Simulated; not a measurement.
# TbO2, PBEsol +U with spin-orbit coupling: a self-consistent calculation at fixed positions

Program: an electronic-structure code (development build), plane waves with its own PAW datasets. The cell is a known structure type with other elements put in, at an estimated volume. It was generated, and needn't be a real material.

## Input

Lengths are in Å, energies in eV and positions fractional. Keys for the starting density, mixing and convergence are left out.

```yaml
crystal:
  lattice:
    - [0.0, 2.61515382, 2.61515382]
    - [2.61515382, 0.0, 2.61515382]
    - [2.61515382, 2.61515382, 0.0]
  atoms:
    - { symbol: Tb, position: [0.0, 0.0, 0.0] }
    - { symbol: O, position: [0.25, 0.25, 0.25] }
    - { symbol: O, position: [0.75, 0.75, 0.75] }
kpoints:
  mp_grid: { grid: [6, 6, 6], shift: [0.0, 0.0, 0.0] }
magnetization:
  noncollinear: true
  spin_orbit: true
scf:
  occupations: { method: gaussian, width: 0.0281 }
hamiltonian:
  pseudopotentials: { kind: paw_fr }
  xc: pbesol
  hubbard:
    projectors: all-electron-ortho-atomic
    sites: [{ species: Tb, l: f, u_eff: 5.85 }]
basis:
  ecutwfc: 420
```

## Result

- Free energy: -10967.0320 eV per cell, -3655.6773 eV per atom (its zero depends on the PAW datasets)
- Energy extrapolated to zero smearing: -10967.0299 eV per cell
- Valence electrons: 31
- k-points at the start of the run: 112 (the crystal's symmetry wasn't imposed)
- Spin: spinor wavefunctions, with every site's spin moment under 0.01 μB

Electrons near each atom are the smooth valence density's integral over a sphere (radii in Å: Tb 1.40, O 0.95). The spheres may overlap, only waves up to 11 Å⁻¹ are summed, and the values aren't ionic charges.

| Atom | Electrons |
|---|---|
| Tb 1 | 17.11 |
| O 2 | 5.65 |
| O 3 | 5.65 |

Eigenvalues of the Hubbard occupation matrices (spin and orbital together):

- Tb 1 4f: 0.01 0.01 0.02 0.02 0.04 0.04 0.98 0.98 0.99 0.99 0.99 0.99 1.00 1.00

Long-wave Fourier components of the smooth valence density, as its integral over the cell times exp(-iG·r), in electrons:

| h k l | d, Å | Re | Im |
|---|---|---|---|
| 0 0 1 | 3.020 | 11.6 | 0.00 |
| 0 1 0 | 3.020 | 11.6 | 0.00 |
| 1 0 0 | 3.020 | 11.6 | 0.00 |
| 1 1 1 | 3.020 | 11.6 | 0.00 |
| 0 1 1 | 2.615 | 2.16 | 0.00 |
| 1 0 1 | 2.615 | 2.16 | 0.00 |
| 1 1 0 | 2.615 | 2.16 | 0.00 |
| 0 1 -1 | 1.849 | 12.1 | 0.00 |
| 1 0 -1 | 1.849 | 12.1 | 0.00 |
| 1 1 2 | 1.849 | 12.1 | 0.00 |
| 1 2 1 | 1.849 | 12.1 | 0.00 |
| 1 -1 0 | 1.849 | 12.1 | 0.00 |
| 2 1 1 | 1.849 | 12.1 | 0.00 |
| 0 1 2 | 1.577 | 5.08 | 0.00 |

A later search on this cell and these settings reached a lower state, so the state above isn't the ground state. An open f shell has many self-consistent states, and a run often ends in a higher one.
